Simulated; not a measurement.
# EuCuGa3, PBE0: a self-consistent calculation at fixed positions

Program: an electronic-structure code (development build), plane waves with its own PAW datasets. The cell is a known structure type with other elements put in, at an estimated volume. It was generated, and needn't be a real material.

## Input

Lengths are in Å, energies in eV and positions fractional. Keys for the starting density, mixing and convergence are left out.

```yaml
crystal:
  lattice:
    - [0.0, 4.244276, 0.0]
    - [4.244276, 0.0, 0.0]
    - [2.122138, 2.122138, -5.255301]
  atoms:
    - { symbol: Eu, position: [0.5691, 0.5691, 0.8618], spin: 7.0 }
    - { symbol: Cu, position: [0.1845, 0.1845, 0.631], spin: 1.0 }
    - { symbol: Ga, position: [0.9572, 0.9572, 0.0856], spin: 0.0 }
    - { symbol: Ga, position: [0.8195, 0.3195, 0.361], spin: 0.0 }
    - { symbol: Ga, position: [0.3195, 0.8195, 0.361], spin: 0.0 }
kpoints:
  mp_grid: { grid: [5, 5, 4], shift: [0, 0, 0] }
magnetization:
  spin_polarized: true
scf:
  occupations: { method: gaussian, width: 0.101 }
hamiltonian:
  pseudopotentials: { kind: paw }
  xc: pbe0
basis:
  ecutwfc: 420
```

## Result

- Free energy: -26743.8307 eV per cell, -5348.7661 eV per atom (its zero depends on the PAW datasets)
- Energy extrapolated to zero smearing: -26743.8307 eV per cell
- Valence electrons: 75
- k-points at the start of the run: 33
- Spin: collinear
- Total spin moment of the cell: about 7.2 μB

Electrons near each atom are the smooth valence density's integral over a sphere (radii in Å: Eu 1.40, Cu 1.40, Ga 1.40). The spheres may overlap, only waves up to 11 Å⁻¹ are summed, and the values aren't ionic charges. The spin moments are the program's own, from other spheres that don't overlap.

| Atom | Electrons | Spin moment, μB |
|---|---|---|
| Eu 1 | 14.85 | 6.91 |
| Cu 2 | 18.77 | 0.01 |
| Ga 3 | 12.34 | -0.01 |
| Ga 4 | 12.12 | 0.00 |
| Ga 5 | 12.12 | 0.00 |

Long-wave Fourier components of the smooth valence density, as its integral over the cell times exp(-iG·r), in electrons:

| h k l | d, Å | Re | Im |
|---|---|---|---|
| 0 0 1 | 5.255 | -7.69 | 0.04 |
| 0 1 0 | 3.936 | 5.66 | -7.09 |
| 1 0 0 | 3.936 | 5.66 | -7.09 |
| 0 1 1 | 3.936 | 5.66 | 7.09 |
| 1 0 1 | 3.936 | 5.66 | 7.09 |
| 1 1 1 | 3.001 | 15.2 | 0.00 |
| 1 -1 0 | 3.001 | 15.3 | 0.00 |
| 0 1 2 | 2.702 | -9.53 | -19.3 |
| 0 1 -1 | 2.702 | -9.53 | 19.3 |
| 1 0 2 | 2.702 | -9.53 | -19.3 |
| 1 0 -1 | 2.702 | -9.53 | 19.3 |
| 0 0 2 | 2.628 | -1.41 | 3.95 |
| 1 1 0 | 2.606 | 14.2 | -25.0 |
| 1 1 2 | 2.606 | 14.2 | 25.0 |

This state isn't known to be the ground state.
